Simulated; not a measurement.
# O2SeYb2, PBEsol +U with spin-orbit coupling: a self-consistent calculation at fixed positions

Program: an electronic-structure code (development build), plane waves with its own PAW datasets. The cell is a known structure type with other elements put in, then strained and with its atoms displaced. It was generated, and needn't be a real material.

## Input

Lengths are in Å, energies in eV and positions fractional. Keys for the starting density, mixing and convergence are left out.

```yaml
crystal:
  lattice:
    - [3.789136, -0.060245, 0.075347]
    - [-1.946742, 3.212636, -0.049132]
    - [0.132993, -0.023354, 6.63559]
  atoms:
    - { symbol: O, position: [0.340682, 0.749838, 0.625018] }
    - { symbol: O, position: [0.673596, 0.332061, 0.37967] }
    - { symbol: Se, position: [0.025565, 0.015194, 0.000905] }
    - { symbol: Yb, position: [0.3728, 0.655976, 0.2963], spin: 1, spin_axis: [0.02004, -0.00352, 0.99979] }
    - { symbol: Yb, position: [0.639254, 0.336067, 0.714469], spin: 1, spin_axis: [0.02004, -0.00352, 0.99979] }
kpoints:
  mp_grid: { grid: [6, 6, 3], shift: [0.5, 0.0, 0.0] }
magnetization:
  noncollinear: true
  spin_orbit: true
scf:
  occupations: { method: fermi_dirac }
hamiltonian:
  pseudopotentials: { kind: paw_fr }
  xc: pbesol
  hubbard:
    projectors: all-electron-ortho-atomic
    sites: [{ species: Yb, l: f, u_eff: 4.55 }]
basis:
  ecutwfc: 420
```

## Result

- Free energy: -33937.3608 eV per cell, -6787.4722 eV per atom (its zero depends on the PAW datasets)
- Energy extrapolated to zero smearing: -33937.3448 eV per cell
- Valence electrons: 76
- k-points at the start of the run: 108
- Spin: spinor wavefunctions
- Total spin moment of the cell: about (0.1, 0.1, -0.1) μB

Electrons near each atom are the smooth valence density's integral over a sphere (radii in Å: O 0.95, Se 1.40, Yb 1.40). The spheres may overlap, only waves up to 11 Å⁻¹ are summed, and the values aren't ionic charges. The spin moments are the program's own, under a smooth weight round each atom that overlaps its neighbours', so an atom can show some of a neighbour's spin and they needn't add up to the total.

| Atom | Electrons | Spin moment (x, y, z), μB |
|---|---|---|
| O 1 | 5.78 | 0.01, 0.01, 0.00 |
| O 2 | 5.74 | 0.00, 0.01, -0.01 |
| Se 3 | 15.26 | 0.00, 0.00, 0.00 |
| Yb 4 | 22.13 | -0.02, -0.01, -0.09 |
| Yb 5 | 22.29 | 0.06, 0.07, 0.04 |

Eigenvalues of the Hubbard occupation matrices (spin and orbital together):

- Yb 4 4f: 0.08 1.00 1.00 1.00 1.00 1.00 1.00 1.00 1.00 1.00 1.00 1.00 1.00 1.00
- Yb 5 4f: 0.06 1.00 1.00 1.00 1.00 1.00 1.00 1.00 1.00 1.00 1.00 1.00 1.00 1.00

Long-wave Fourier components of the smooth valence density, as its integral over the cell times exp(-iG·r), in electrons:

| h k l | d, Å | Re | Im |
|---|---|---|---|
| 0 0 1 | 6.631 | -4.48 | 0.41 |
| 0 0 2 | 3.316 | -18.0 | 1.90 |
| 1 -1 0 | 3.300 | -4.31 | -1.66 |
| 1 0 0 | 3.208 | -16.2 | -0.75 |
| 0 1 0 | 3.181 | -9.13 | -0.90 |
| 1 -1 1 | 3.000 | 43.6 | -3.87 |
| 1 0 1 | 2.923 | 1.73 | -1.04 |
| 1 -1 -1 | 2.911 | -8.16 | 2.20 |
| 0 1 -1 | 2.875 | -3.53 | -4.08 |
| 0 1 1 | 2.861 | 36.5 | -0.19 |
| 1 0 -1 | 2.854 | 36.4 | -1.69 |
| 1 -1 2 | 2.385 | 7.58 | 1.13 |
| 1 0 2 | 2.342 | 28.2 | -3.80 |
| 0 1 -2 | 2.303 | 25.6 | 3.05 |

This state isn't known to be the ground state.
